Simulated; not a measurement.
# Cs2I6Au2, r2SCAN: a self-consistent calculation at fixed positions

Program: an electronic-structure code (development build), plane waves with its own PAW datasets. The cell is a known structure type with other elements put in, at an estimated volume, with no exact symmetry. It was generated, and needn't be a real material.

## Input

Lengths are in Å, energies in eV and positions fractional. Keys for the starting density, mixing and convergence are left out.

```yaml
crystal:
  lattice:
    - [4.03304198, 7.15295064, -0.12181228]
    - [-3.98303795, 7.12408115, -0.16889953]
    - [0.03926242, -0.13995103, 6.72580906]
  atoms:
    - { symbol: Cs, position: [0.322606, 0.303984, 0.265107] }
    - { symbol: Cs, position: [0.671382, 0.667748, 0.772407] }
    - { symbol: I, position: [0.187129, 0.639209, 0.754633] }
    - { symbol: I, position: [0.31838, 0.881498, 0.296931] }
    - { symbol: I, position: [0.174649, 0.165528, 0.785307] }
    - { symbol: I, position: [0.844031, 0.303113, 0.246824] }
    - { symbol: I, position: [0.704042, 0.168426, 0.755853] }
    - { symbol: I, position: [0.805802, 0.825338, 0.254213] }
    - { symbol: Au, position: [0.993129, 0.030289, 0.001369] }
    - { symbol: Au, position: [0.025485, 0.998179, 0.549127] }
kpoints:
  mp_grid: { grid: [3, 3, 3], shift: [0.5, 0.5, 0.0] }
magnetization:
  spin_polarized: false
scf:
  occupations: { method: gaussian, width: 0.034 }
  lower_state_search: "off"
hamiltonian:
  pseudopotentials: { kind: paw }
  xc: r2scan
basis:
  ecutwfc: 500
```

## Result

- Free energy: -82872.4368 eV per cell, -8287.2437 eV per atom (its zero depends on the PAW datasets)
- Energy extrapolated to zero smearing: -82872.4362 eV per cell
- Valence electrons: 158
- k-points at the start of the run: 14
- Spin: not polarised

Electrons near each atom are the smooth valence density's integral over a sphere (radii in Å: Cs 1.40, I 1.40, Au 1.40). The spheres may overlap, only waves up to 11 Å⁻¹ are summed, and the values aren't ionic charges.

| Atom | Electrons |
|---|---|
| Cs 1 | 6.68 |
| Cs 2 | 6.67 |
| I 3 | 15.07 |
| I 4 | 15.12 |
| I 5 | 15.17 |
| I 6 | 15.21 |
| I 7 | 15.17 |
| I 8 | 15.08 |
| Au 9 | 17.93 |
| Au 10 | 17.85 |

Long-wave Fourier components of the smooth valence density, as the integral over the cell of the density times exp(-iG·r), in electrons:

| h k l | d, Å | Re | Im |
|---|---|---|---|
| 1 1 0 | 7.134 | 38.3 | -9.83 |
| 1 0 0 | 7.011 | 43.6 | -1.98 |
| 0 1 0 | 6.966 | 46.8 | -8.68 |
| 0 0 1 | 6.721 | 0.95 | 5.16 |
| 1 1 -1 | 4.996 | 13.3 | -11.0 |
| 0 1 -1 | 4.912 | -12.3 | -4.89 |
| 1 0 -1 | 4.876 | -10.8 | 0.22 |
| 1 0 1 | 4.828 | 18.5 | 10.1 |
| 1 1 1 | 4.794 | -15.7 | 11.5 |
| 0 1 1 | 4.765 | 9.36 | -10.8 |
| 2 1 0 | 4.104 | 14.5 | -1.52 |
| 1 2 0 | 4.077 | 10.8 | -23.7 |
| 1 -1 0 | 4.008 | 14.4 | 5.90 |
| 2 2 0 | 3.567 | -1.57 | -6.19 |

This state isn't known to be the ground state.
